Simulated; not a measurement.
# Tl2Au6Rb4, r2SCAN: a self-consistent calculation at fixed positions

Program: an electronic-structure code (development build), plane waves with its own PAW datasets. The cell matches entry 4302645 of the Crystallography Open Database, at 1.017 times its volume per atom.

## Input

Lengths are in Å, energies in eV and positions fractional. Keys for the starting density, mixing and convergence are left out.

```yaml
crystal:
  lattice:
    - [5.691229, 0.0, 0.0]
    - [0.0, 6.779075, 0.0]
    - [0.0, 0.0, 9.095046]
  atoms:
    - { symbol: Tl, position: [0.25, 0.5, 0.57444] }
    - { symbol: Tl, position: [0.75, 0.5, 0.42556] }
    - { symbol: Au, position: [0.25, 0.20949, 0.78478] }
    - { symbol: Au, position: [0.25, 0.79051, 0.78478] }
    - { symbol: Au, position: [0.75, 0.79051, 0.21522] }
    - { symbol: Au, position: [0.75, 0.20949, 0.21522] }
    - { symbol: Au, position: [0.0, 0.0, 0.0] }
    - { symbol: Au, position: [0.5, 0.0, 0.0] }
    - { symbol: Rb, position: [0.25, 0.0, 0.3741] }
    - { symbol: Rb, position: [0.75, 0.0, 0.6259] }
    - { symbol: Rb, position: [0.25, 0.5, 0.1328] }
    - { symbol: Rb, position: [0.75, 0.5, 0.8672] }
kpoints:
  mp_grid: { grid: [3, 3, 2], shift: [0.5, 0.0, 0.0] }
magnetization:
  spin_polarized: false
scf:
  occupations: { method: gaussian, width: 0.0192 }
  lower_state_search: "off"
hamiltonian:
  pseudopotentials: { kind: paw }
  xc: r2scan
basis:
  ecutwfc: 500
```

## Result

- Free energy: -115014.0761 eV per cell, -9584.5063 eV per atom (its zero depends on the PAW datasets)
- Energy extrapolated to zero smearing: -115014.0761 eV per cell
- Valence electrons: 176
- k-points at the start of the run: 8
- Spin: not polarised

Electrons near each atom are the smooth valence density's integral over a sphere (radii in Å: Tl 1.40, Au 1.40, Rb 1.40). The spheres may overlap, only waves up to 11 Å⁻¹ are summed, and the values aren't ionic charges.

| Atom | Electrons |
|---|---|
| Tl 1 | 11.34 |
| Tl 2 | 11.34 |
| Au 3 | 17.88 |
| Au 4 | 17.88 |
| Au 5 | 17.88 |
| Au 6 | 17.88 |
| Au 7 | 17.87 |
| Au 8 | 17.87 |
| Rb 9 | 7.47 |
| Rb 10 | 7.47 |
| Rb 11 | 7.47 |
| Rb 12 | 7.47 |

Long-wave Fourier components of the smooth valence density, as its integral over the cell times exp(-iG·r), in electrons:

| h k l | d, Å | Re | Im |
|---|---|---|---|
| 0 0 1 | 9.095 | 29.6 | 0.00 |
| 0 1 0 | 6.779 | 29.1 | 0.00 |
| 0 1 1 | 5.435 | 36.4 | 0.00 |
| 0 1 -1 | 5.435 | 36.4 | 0.00 |
| 1 0 1 | 4.824 | 51.8 | 0.00 |
| 1 0 -1 | 4.824 | -51.8 | 0.00 |
| 0 0 2 | 4.548 | -14.8 | 0.00 |
| 1 1 1 | 3.931 | 6.29 | 0.00 |
| 1 1 -1 | 3.931 | -6.29 | 0.00 |
| 1 -1 1 | 3.931 | 6.29 | 0.00 |
| 1 -1 -1 | 3.931 | -6.29 | 0.00 |
| 0 1 2 | 3.776 | 5.91 | 0.00 |
| 0 1 -2 | 3.776 | 5.91 | 0.00 |
| 1 0 2 | 3.553 | 9.40 | 0.00 |

This state isn't known to be the ground state.
